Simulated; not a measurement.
# Au4In2Nd2, r2SCAN +U: a self-consistent calculation at fixed positions

Program: an electronic-structure code (development build), plane waves with its own PAW datasets. The cell is strained, with displaced atoms. It was generated, and needn't be a real material.

## Input

Lengths are in Å, energies in eV and positions fractional. Keys for the starting density, mixing and convergence are left out.

```yaml
crystal:
  lattice:
    - [-3.57378, 7.324909, 3.67219]
    - [3.174531, -0.086604, 3.44615]
    - [3.233293, 3.564894, -0.145367]
  atoms:
    - { symbol: Au, position: [0.11714, 0.351268, 0.270659] }
    - { symbol: Au, position: [0.609449, 0.852037, 0.272421] }
    - { symbol: Au, position: [0.366449, 0.152986, 0.748241] }
    - { symbol: Au, position: [0.867574, 0.634256, 0.703398] }
    - { symbol: In, position: [0.001551, 0.976165, 0.995439] }
    - { symbol: In, position: [0.485976, 0.483064, 0.017825] }
    - { symbol: Nd, position: [0.25297, 0.734612, 0.539331] }
    - { symbol: Nd, position: [0.736907, 0.222639, 0.487735] }
kpoints:
  mp_grid: { grid: [2, 4, 5], shift: [0.5, 0.5, 0.0] }
magnetization:
  spin_polarized: false
scf:
  occupations: { method: fermi_dirac }
hamiltonian:
  pseudopotentials: { kind: paw }
  xc: r2scan
  hubbard: { projectors: atomic, sites: [{ species: Nd, l: f, u_eff: 3.53 }] }
basis:
  ecutwfc: 500
```

## Result

- Free energy: -78564.8816 eV per cell, -9820.6102 eV per atom (its zero depends on the PAW datasets)
- Energy extrapolated to zero smearing: -78564.7282 eV per cell
- Valence electrons: 130
- k-points at the start of the run: 20
- Spin: not polarised

Electrons near each atom are the smooth valence density's integral over a sphere (radii in Å: Au 1.40, In 1.40, Nd 1.40). The spheres may overlap, only waves up to 11 Å⁻¹ are summed, and the values aren't ionic charges.

| Atom | Electrons |
|---|---|
| Au 1 | 17.93 |
| Au 2 | 17.97 |
| Au 3 | 18.00 |
| Au 4 | 17.92 |
| In 5 | 11.46 |
| In 6 | 11.49 |
| Nd 7 | 11.65 |
| Nd 8 | 11.62 |

Eigenvalues of the Hubbard occupation matrices (for one spin):

- Nd 7 4f: 0.01 0.01 0.01 0.01 0.01 0.69 0.98
- Nd 8 4f: 0.01 0.01 0.01 0.01 0.01 0.69 0.98

Long-wave Fourier components of the smooth valence density, as the integral over the cell of the density times exp(-iG·r), in electrons:

| h k l | d, Å | Re | Im |
|---|---|---|---|
| 1 0 0 | 8.368 | -1.68 | -1.94 |
| 1 0 1 | 4.325 | 1.34 | -2.78 |
| 0 1 0 | 4.213 | -0.68 | -0.60 |
| 2 0 0 | 4.184 | 2.20 | 0.54 |
| 0 0 1 | 4.093 | -7.09 | 0.38 |
| 1 -1 0 | 3.995 | 7.91 | 0.54 |
| 0 1 1 | 3.914 | 0.36 | -2.50 |
| 1 1 1 | 3.864 | 1.58 | 1.50 |
| 2 0 1 | 3.633 | -20.1 | -6.77 |
| 1 1 0 | 3.567 | -20.3 | 1.44 |
| 1 -1 -1 | 3.295 | -19.7 | -2.99 |
| 1 0 -1 | 3.253 | -3.59 | -4.81 |
| 2 1 1 | 3.207 | 7.89 | 3.63 |
| 2 -1 0 | 3.202 | 0.84 | -4.26 |

This state isn't known to be the ground state. Spin polarisation was switched off, and a magnetic state may lie much lower.
